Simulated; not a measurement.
# Au2Gd2, PBE: a self-consistent calculation at fixed positions

Program: an electronic-structure code (development build), plane waves with its own PAW datasets. The cell matches entry 2310076 of the Crystallography Open Database, at 0.967 times its volume per atom.

## Input

Lengths are in Å, energies in eV and positions fractional. Keys for the starting density, mixing and convergence are left out.

```yaml
crystal:
  lattice:
    - [3.56020292, 0.0, 3.56020292]
    - [0.0, 3.56020292, 0.0]
    - [3.56020292, 0.0, -3.56020292]
  atoms:
    - { symbol: Au, position: [0.0, 0.0, 0.0] }
    - { symbol: Au, position: [0.5, 0.0, 0.5] }
    - { symbol: Gd, position: [0.0, 0.5, 0.5], spin: 7.0 }
    - { symbol: Gd, position: [0.5, 0.5, 0.0], spin: -7.0 }
kpoints:
  mp_grid: { grid: [4, 5, 4], shift: [0.0, 0.0, 0.0] }
magnetization:
  spin_polarized: true
scf:
  occupations: { method: fermi_dirac }
  lower_state_search: "off"
hamiltonian:
  pseudopotentials: { kind: paw }
  xc: pbe
basis:
  ecutwfc: 420
```

## Result

- Free energy: -44966.4367 eV per cell, -11241.6092 eV per atom (its zero depends on the PAW datasets)
- Energy extrapolated to zero smearing: -44966.3752 eV per cell
- Valence electrons: 74
- k-points at the start of the run: 18
- Spin: collinear
- Total spin moment of the cell: about 0.0 μB

Electrons near each atom are the smooth valence density's integral over a sphere (radii in Å: Au 1.40, Gd 1.40). The spheres may overlap, only waves up to 11 Å⁻¹ are summed, and the values aren't ionic charges. The spin moments are the program's own, from other spheres that don't overlap.

| Atom | Electrons | Spin moment, μB |
|---|---|---|
| Au 1 | 17.93 | 0.00 |
| Au 2 | 17.93 | 0.00 |
| Gd 3 | 15.77 | 6.98 |
| Gd 4 | 15.77 | -6.98 |

Long-wave Fourier components of the smooth valence density, as its integral over the cell times exp(-iG·r), in electrons:

| h k l | d, Å | Re | Im |
|---|---|---|---|
| 1 0 1 | 3.560 | 3.08 | 0.00 |
| 0 1 0 | 3.560 | 3.05 | 0.00 |
| 1 0 -1 | 3.560 | 3.08 | 0.00 |
| 0 0 2 | 2.517 | 37.0 | 0.00 |
| 1 1 1 | 2.517 | 37.0 | 0.00 |
| 1 1 -1 | 2.517 | 37.0 | 0.00 |
| 1 -1 1 | 2.517 | 37.0 | 0.00 |
| 1 -1 -1 | 2.517 | 37.0 | 0.00 |
| 2 0 0 | 2.517 | 37.0 | 0.00 |
| 0 1 2 | 2.055 | 0.80 | 0.00 |
| 0 1 -2 | 2.055 | 0.80 | 0.00 |
| 2 1 0 | 2.055 | 0.80 | 0.00 |
| 2 -1 0 | 2.055 | 0.80 | 0.00 |
| 2 0 2 | 1.780 | 21.9 | 0.00 |

This state isn't known to be the ground state.
